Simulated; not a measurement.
# Pr4Sb4, r2SCAN +U: a self-consistent calculation at fixed positions

Program: an electronic-structure code (development build), plane waves with its own PAW datasets. The cell is strained, with displaced atoms. It was generated, and needn't be a real material.

## Input

Lengths are in Å, energies in eV and positions fractional. Keys for the starting density, mixing and convergence are left out.

```yaml
crystal:
  lattice:
    - [0.075113, 0.12913, 6.605084]
    - [6.389695, 0.082953, 0.075113]
    - [3.315357, 6.642144, 3.469228]
  atoms:
    - { symbol: Pr, position: [0.016492, 0.055301, 0.917137] }
    - { symbol: Pr, position: [0.56381, 0.561719, 0.953524] }
    - { symbol: Pr, position: [0.679738, 0.230832, 0.543004] }
    - { symbol: Pr, position: [0.17958, 0.724344, 0.51065] }
    - { symbol: Sb, position: [0.23435, 0.300452, 0.456294] }
    - { symbol: Sb, position: [0.760575, 0.709454, 0.488984] }
    - { symbol: Sb, position: [0.509936, 0.971453, 0.009885] }
    - { symbol: Sb, position: [0.961212, 0.458285, 0.014294] }
kpoints:
  mp_grid: { grid: [3, 3, 3], shift: [0.0, 0.0, 0.0] }
magnetization:
  spin_polarized: false
scf:
  occupations: { method: fermi_dirac, width: 0.025 }
hamiltonian:
  pseudopotentials: { kind: paw }
  xc: r2scan
  hubbard:
    projectors: all-electron-ortho-atomic
    sites: [{ species: Pr, l: f, u: 4.65, j: 0.96 }]
basis:
  ecutwfc: 500
```

## Result

- Free energy: -53787.4965 eV per cell, -6723.4371 eV per atom (its zero depends on the PAW datasets)
- Energy extrapolated to zero smearing: -53787.4965 eV per cell
- Valence electrons: 112
- k-points at the start of the run: 14
- Spin: not polarised

Electrons near each atom are the smooth valence density's integral over a sphere (radii in Å: Pr 1.40, Sb 1.40). The spheres may overlap, only waves up to 11 Å⁻¹ are summed, and the values aren't ionic charges.

| Atom | Electrons |
|---|---|
| Pr 1 | 10.34 |
| Pr 2 | 10.42 |
| Pr 3 | 10.32 |
| Pr 4 | 10.38 |
| Sb 5 | 13.32 |
| Sb 6 | 13.33 |
| Sb 7 | 13.34 |
| Sb 8 | 13.30 |

Eigenvalues of the Hubbard occupation matrices (for one spin):

- Pr 1 4f: 0.00 0.01 0.01 0.02 0.03 0.03 0.99
- Pr 2 4f: 0.01 0.01 0.01 0.03 0.03 0.04 0.99
- Pr 3 4f: 0.00 0.00 0.01 0.03 0.03 0.04 0.99
- Pr 4 4f: 0.01 0.01 0.01 0.03 0.03 0.04 0.99

Long-wave Fourier components of the smooth valence density, as the integral over the cell of the density times exp(-iG·r), in electrons:

| h k l | d, Å | Re | Im |
|---|---|---|---|
| 0 0 1 | 6.531 | -0.95 | 5.21 |
| 1 0 1 | 5.985 | -7.61 | 7.40 |
| 1 0 0 | 5.801 | 2.53 | 6.86 |
| 0 1 1 | 5.795 | 7.07 | 2.51 |
| 0 1 0 | 5.682 | -7.34 | -0.48 |
| 1 1 1 | 4.642 | 1.16 | -12.3 |
| 1 -1 0 | 4.539 | -0.72 | 0.96 |
| 1 1 2 | 3.868 | -13.9 | -4.18 |
| 1 -1 1 | 3.743 | -12.6 | 9.18 |
| 1 -1 -1 | 3.712 | -14.5 | 6.05 |
| 1 1 0 | 3.705 | -16.8 | -6.36 |
| 1 0 2 | 3.701 | 5.78 | 9.47 |
| 0 1 2 | 3.640 | -6.21 | 3.00 |
| 1 0 -1 | 3.571 | 1.26 | 4.51 |

This state isn't known to be the ground state. Spin polarisation was switched off, and a magnetic state may lie much lower.
